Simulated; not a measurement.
# Hg3Ge2S8K2, PBE: a self-consistent calculation at fixed positions

Program: an electronic-structure code (development build), plane waves with its own PAW datasets. The cell is strained, with displaced atoms. It was generated, and needn't be a real material.

## Input

Lengths are in Å, energies in eV and positions fractional. Keys for the starting density, mixing and convergence are left out.

```yaml
crystal:
  lattice:
    - [4.881139, 4.272769, 0.064405]
    - [4.797884, -4.177226, 0.06911]
    - [0.654073, 0.0132, -9.647707]
  atoms:
    - { symbol: Hg, position: [0.636954, 0.365493, 0.498258] }
    - { symbol: Hg, position: [0.156683, 0.85038, 0.5011] }
    - { symbol: Hg, position: [0.485477, 0.516623, 0.001378] }
    - { symbol: Ge, position: [0.108954, 0.425236, 0.273587] }
    - { symbol: Ge, position: [0.57459, 0.896447, 0.733977] }
    - { symbol: S, position: [0.22488, 0.265687, 0.455648] }
    - { symbol: S, position: [0.72943, 0.778597, 0.537398] }
    - { symbol: S, position: [0.2477, 0.277103, 0.076675] }
    - { symbol: S, position: [0.722746, 0.754622, 0.922428] }
    - { symbol: S, position: [0.757367, 0.391387, 0.262697] }
    - { symbol: S, position: [0.601398, 0.240132, 0.738394] }
    - { symbol: S, position: [0.16192, 0.772314, 0.256144] }
    - { symbol: S, position: [0.233512, 0.836852, 0.747823] }
    - { symbol: K, position: [0.629012, 0.93749, 0.232176] }
    - { symbol: K, position: [0.066183, 0.371521, 0.77511] }
kpoints:
  mp_grid: { grid: [3, 3, 2], shift: [0.0, 0.0, 0.5] }
magnetization:
  spin_polarized: false
scf:
  occupations: { method: fermi_dirac, width: 0.0191 }
  lower_state_search: "off"
hamiltonian:
  pseudopotentials: { kind: paw }
  xc: pbe
basis:
  ecutwfc: 420
```

## Result

- Free energy: -60330.3079 eV per cell, -4022.0205 eV per atom (its zero depends on the PAW datasets)
- Energy extrapolated to zero smearing: -60330.3079 eV per cell
- Valence electrons: 154
- k-points at the start of the run: 9
- Spin: not polarised

Electrons near each atom are the smooth valence density's integral over a sphere (radii in Å: Hg 1.40, Ge 1.40, S 1.32, K 1.40). The spheres may overlap, only waves up to 11 Å⁻¹ are summed, and the values aren't ionic charges.

| Atom | Electrons |
|---|---|
| Hg 1 | 18.60 |
| Hg 2 | 18.59 |
| Hg 3 | 18.61 |
| Ge 4 | 13.33 |
| Ge 5 | 13.34 |
| S 6 | 5.41 |
| S 7 | 5.32 |
| S 8 | 5.35 |
| S 9 | 5.38 |
| S 10 | 5.35 |
| S 11 | 5.38 |
| S 12 | 5.31 |
| S 13 | 5.31 |
| K 14 | 7.83 |
| K 15 | 7.83 |

Long-wave Fourier components of the smooth valence density, as its integral over the cell times exp(-iG·r), in electrons:

| h k l | d, Å | Re | Im |
|---|---|---|---|
| 0 0 1 | 9.656 | -22.1 | -0.42 |
| 1 0 0 | 6.423 | -20.5 | -4.11 |
| 0 1 0 | 6.300 | -18.9 | 3.37 |
| 1 0 1 | 5.442 | -24.5 | -15.0 |
| 0 1 1 | 5.360 | -25.1 | 16.1 |
| 1 0 -1 | 5.259 | -6.75 | 14.7 |
| 0 1 -1 | 5.196 | -6.29 | -14.6 |
| 1 1 0 | 4.832 | 8.98 | -0.57 |
| 0 0 2 | 4.828 | 8.33 | 2.17 |
| 1 1 1 | 4.418 | -7.68 | 0.07 |
| 1 1 -1 | 4.231 | -20.7 | 0.99 |
| 1 -1 0 | 4.224 | -2.16 | -1.65 |
| 1 0 2 | 3.930 | -14.1 | 5.99 |
| 0 1 2 | 3.897 | -14.1 | -5.70 |

This state isn't known to be the ground state.
